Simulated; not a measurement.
# Li2Br2Sn8, PBE: a self-consistent calculation at fixed positions

Program: an electronic-structure code (development build), plane waves with its own PAW datasets. The cell is a known structure type with other elements put in, at an estimated volume. It was generated, and needn't be a real material.

## Input

Lengths are in Å, energies in eV and positions fractional. Keys for the starting density, mixing and convergence are left out.

```yaml
crystal:
  lattice:
    - [0.0, 6.952432, 0.0]
    - [6.952432, 0.0, 0.0]
    - [3.476216, 3.476216, -5.996951]
  atoms:
    - { symbol: Li, position: [0.0, 0.0, 0.0] }
    - { symbol: Li, position: [0.5, 0.5, 0.0] }
    - { symbol: Br, position: [0.25, 0.25, 0.5] }
    - { symbol: Br, position: [0.75, 0.75, 0.5] }
    - { symbol: Sn, position: [0.70492, 0.52566, 0.26942] }
    - { symbol: Sn, position: [0.52566, 0.02566, 0.26942] }
    - { symbol: Sn, position: [0.02566, 0.20492, 0.26942] }
    - { symbol: Sn, position: [0.20492, 0.70492, 0.26942] }
    - { symbol: Sn, position: [0.79508, 0.29508, 0.73058] }
    - { symbol: Sn, position: [0.97434, 0.79508, 0.73058] }
    - { symbol: Sn, position: [0.47434, 0.97434, 0.73058] }
    - { symbol: Sn, position: [0.29508, 0.47434, 0.73058] }
kpoints:
  mp_grid: { grid: [3, 3, 3], shift: [0.0, 0.0, 0.0] }
magnetization:
  spin_polarized: false
scf:
  occupations: { method: tetrahedron }
  lower_state_search: "off"
hamiltonian:
  pseudopotentials: { kind: paw }
  xc: pbe
basis:
  ecutwfc: 420
```

## Result

- Free energy: -54166.4605 eV per cell, -4513.8717 eV per atom (its zero depends on the PAW datasets)
- Valence electrons: 132
- k-points at the start of the run: 6
- Spin: not polarised

Electrons near each atom are the smooth valence density's integral over a sphere (radii in Å: Li 1.40, Br 1.40, Sn 1.40). The spheres may overlap, only waves up to 11 Å⁻¹ are summed, and the values aren't ionic charges.

| Atom | Electrons |
|---|---|
| Li 1 | 2.64 |
| Li 2 | 2.64 |
| Br 3 | 6.21 |
| Br 4 | 6.21 |
| Sn 5 | 12.13 |
| Sn 6 | 12.13 |
| Sn 7 | 12.13 |
| Sn 8 | 12.13 |
| Sn 9 | 12.13 |
| Sn 10 | 12.13 |
| Sn 11 | 12.13 |
| Sn 12 | 12.13 |

Long-wave Fourier components of the smooth valence density, as its integral over the cell times exp(-iG·r), in electrons:

| h k l | d, Å | Re | Im |
|---|---|---|---|
| 0 0 1 | 5.997 | -17.6 | 0.00 |
| 1 1 1 | 4.916 | -10.7 | 0.00 |
| 1 -1 0 | 4.916 | -10.7 | 0.00 |
| 1 1 0 | 3.802 | -1.06 | 0.00 |
| 1 1 2 | 3.802 | -1.06 | 0.00 |
| 1 -1 1 | 3.802 | -1.06 | 0.00 |
| 1 -1 -1 | 3.802 | -1.06 | 0.00 |
| 0 2 1 | 3.476 | -20.4 | 0.00 |
| 2 0 1 | 3.476 | -20.4 | 0.00 |
| 1 2 1 | 3.010 | 32.8 | 0.00 |
| 1 2 2 | 3.010 | 32.8 | 0.00 |
| 1 -2 0 | 3.010 | -32.8 | 0.00 |
| 1 -2 -1 | 3.010 | -32.8 | 0.00 |
| 2 1 1 | 3.010 | -32.8 | 0.00 |

This state isn't known to be the ground state.
